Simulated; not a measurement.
# SbCaO4Li2, a composed functional: a self-consistent calculation at fixed positions

Program: an electronic-structure code (development build), plane waves with its own PAW datasets. The cell is a known structure type with other elements put in, at an estimated volume. It was generated, and needn't be a real material.

## Input

Lengths are in Å, energies in eV and positions fractional. Keys for the starting density, mixing and convergence are left out.

```yaml
crystal:
  lattice:
    - [-2.632134, 2.632134, 3.382607]
    - [2.632134, -2.632134, 3.382607]
    - [2.632134, 2.632134, -3.382607]
  atoms:
    - { symbol: Sb, position: [0.0, 0.0, 0.0] }
    - { symbol: Ca, position: [0.5, 0.5, 0.0] }
    - { symbol: O, position: [0.331, 0.331, 0.378] }
    - { symbol: O, position: [0.669, 0.047, 0.0] }
    - { symbol: O, position: [0.953, 0.953, 0.622] }
    - { symbol: O, position: [0.047, 0.669, 0.0] }
    - { symbol: Li, position: [0.75, 0.25, 0.5] }
    - { symbol: Li, position: [0.25, 0.75, 0.5] }
kpoints:
  mp_grid: { grid: [4, 4, 5], shift: [0.5, 0.5, 0.5] }
magnetization:
  spin_polarized: false
scf:
  occupations: { method: fermi_dirac }
  lower_state_search: "off"
hamiltonian:
  pseudopotentials: { kind: paw }
  xc: { exchange: r2scan, correlation: pbe }
basis:
  ecutwfc: 500
```

## Result

- Free energy: -11006.7026 eV per cell, -1375.8378 eV per atom (its zero depends on the PAW datasets)
- Energy extrapolated to zero smearing: -11006.6708 eV per cell
- Valence electrons: 55
- k-points at the start of the run: 26
- Spin: not polarised

Electrons near each atom are the smooth valence density's integral over a sphere (radii in Å: Sb 1.40, Ca 1.40, O 0.95, Li 1.40). The spheres may overlap, only waves up to 11 Å⁻¹ are summed, and the values aren't ionic charges.

| Atom | Electrons |
|---|---|
| Sb 1 | 16.16 |
| Ca 2 | 8.41 |
| O 3 | 5.96 |
| O 4 | 5.96 |
| O 5 | 5.96 |
| O 6 | 5.96 |
| Li 7 | 3.32 |
| Li 8 | 3.32 |

Long-wave Fourier components of the smooth valence density, as its integral over the cell times exp(-iG·r), in electrons:

| h k l | d, Å | Re | Im |
|---|---|---|---|
| 0 1 0 | 4.155 | 8.80 | 0.00 |
| 0 1 -1 | 4.155 | 8.80 | 0.00 |
| 1 0 0 | 4.155 | 8.80 | 0.00 |
| 1 0 -1 | 4.155 | 8.80 | 0.00 |
| 0 0 1 | 3.722 | 15.4 | 0.00 |
| 1 -1 0 | 3.722 | 15.4 | 0.00 |
| 1 1 -1 | 3.383 | 7.51 | 0.00 |
| 1 -1 1 | 2.632 | 4.29 | 0.00 |
| 1 -1 -1 | 2.632 | 4.29 | 0.00 |
| 0 2 -1 | 2.503 | 15.2 | -13.5 |
| 1 1 0 | 2.503 | 15.2 | 13.5 |
| 1 1 -2 | 2.503 | 15.2 | 13.5 |
| 2 0 -1 | 2.503 | 15.2 | -13.5 |
| 0 1 1 | 2.224 | 0.15 | 7.11 |

This state isn't known to be the ground state.
